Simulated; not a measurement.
# LaO6N3, PBE: a self-consistent calculation at fixed positions

Program: an electronic-structure code (development build), plane waves with its own PAW datasets. The cell is a slab in vacuum. It was generated, and needn't be a real material.

## Input

Lengths are in Å, energies in eV and positions fractional. Keys for the starting density, mixing and convergence are left out.

```yaml
crystal:
  lattice:
    - [6.29123, 0.0, 0.0]
    - [-2.429329, -5.830436, 0.0]
    - [0.0, 0.0, 11.375143]
  atoms:
    - { symbol: La, position: [0.162197, 0.127266, 0.185453] }
    - { symbol: O, position: [0.798109, 0.802318, 0.256253] }
    - { symbol: O, position: [0.108179, 0.519263, 0.131524] }
    - { symbol: O, position: [0.519571, 0.105344, 0.138436] }
    - { symbol: O, position: [0.507372, 0.472724, 0.283176] }
    - { symbol: O, position: [0.049906, 0.791577, 0.035203] }
    - { symbol: O, position: [0.780245, 0.025747, 0.043921] }
    - { symbol: "N", position: [0.643635, 0.636341, 0.228183] }
    - { symbol: "N", position: [0.038924, 0.585557, 0.056446] }
    - { symbol: "N", position: [0.542377, 0.01847, 0.057706] }
kpoints:
  mp_grid: { grid: [3, 3, 1], shift: [0.0, 0.0, 0.0] }
magnetization:
  spin_polarized: false
scf:
  occupations: { method: fermi_dirac }
  lower_state_search: "off"
hamiltonian:
  pseudopotentials: { kind: paw }
  xc: pbe
basis:
  ecutwfc: 420
```

## Result

- Free energy: -10795.8608 eV per cell, -1079.5861 eV per atom (its zero depends on the PAW datasets)
- Energy extrapolated to zero smearing: -10795.8517 eV per cell
- Valence electrons: 62
- k-points at the start of the run: 5
- Spin: not polarised

Electrons near each atom are the smooth valence density's integral over a sphere (radii in Å: La 1.40, O 0.95, N 1.02). The spheres may overlap, only waves up to 11 Å⁻¹ are summed, and the values aren't ionic charges.

| Atom | Electrons |
|---|---|
| La 1 | 8.08 |
| O 2 | 6.14 |
| O 3 | 6.29 |
| O 4 | 6.32 |
| O 5 | 5.99 |
| O 6 | 5.84 |
| O 7 | 5.56 |
| N 8 | 6.42 |
| N 9 | 6.45 |
| N 10 | 6.02 |

Long-wave Fourier components of the smooth valence density, as its integral over the cell times exp(-iG·r), in electrons:

| h k l | d, Å | Re | Im |
|---|---|---|---|
| 0 0 1 | 11.375 | 31.5 | -40.4 |
| 0 1 0 | 5.830 | 5.23 | 5.68 |
| 1 0 0 | 5.807 | 2.70 | 3.71 |
| 0 0 2 | 5.688 | -4.92 | -25.9 |
| 1 -1 0 | 5.245 | 4.55 | -3.21 |
| 0 1 1 | 5.189 | 11.0 | 3.00 |
| 0 1 -1 | 5.189 | 6.94 | 2.28 |
| 1 0 1 | 5.172 | 10.0 | 2.09 |
| 1 0 -1 | 5.172 | 5.62 | -2.84 |
| 1 -1 1 | 4.763 | -14.1 | -11.8 |
| 1 -1 -1 | 4.763 | -9.27 | 10.3 |
| 0 1 2 | 4.071 | 5.91 | -5.02 |
| 0 1 -2 | 4.071 | 10.2 | 8.52 |
| 1 0 2 | 4.063 | 5.18 | -6.25 |

This state isn't known to be the ground state.
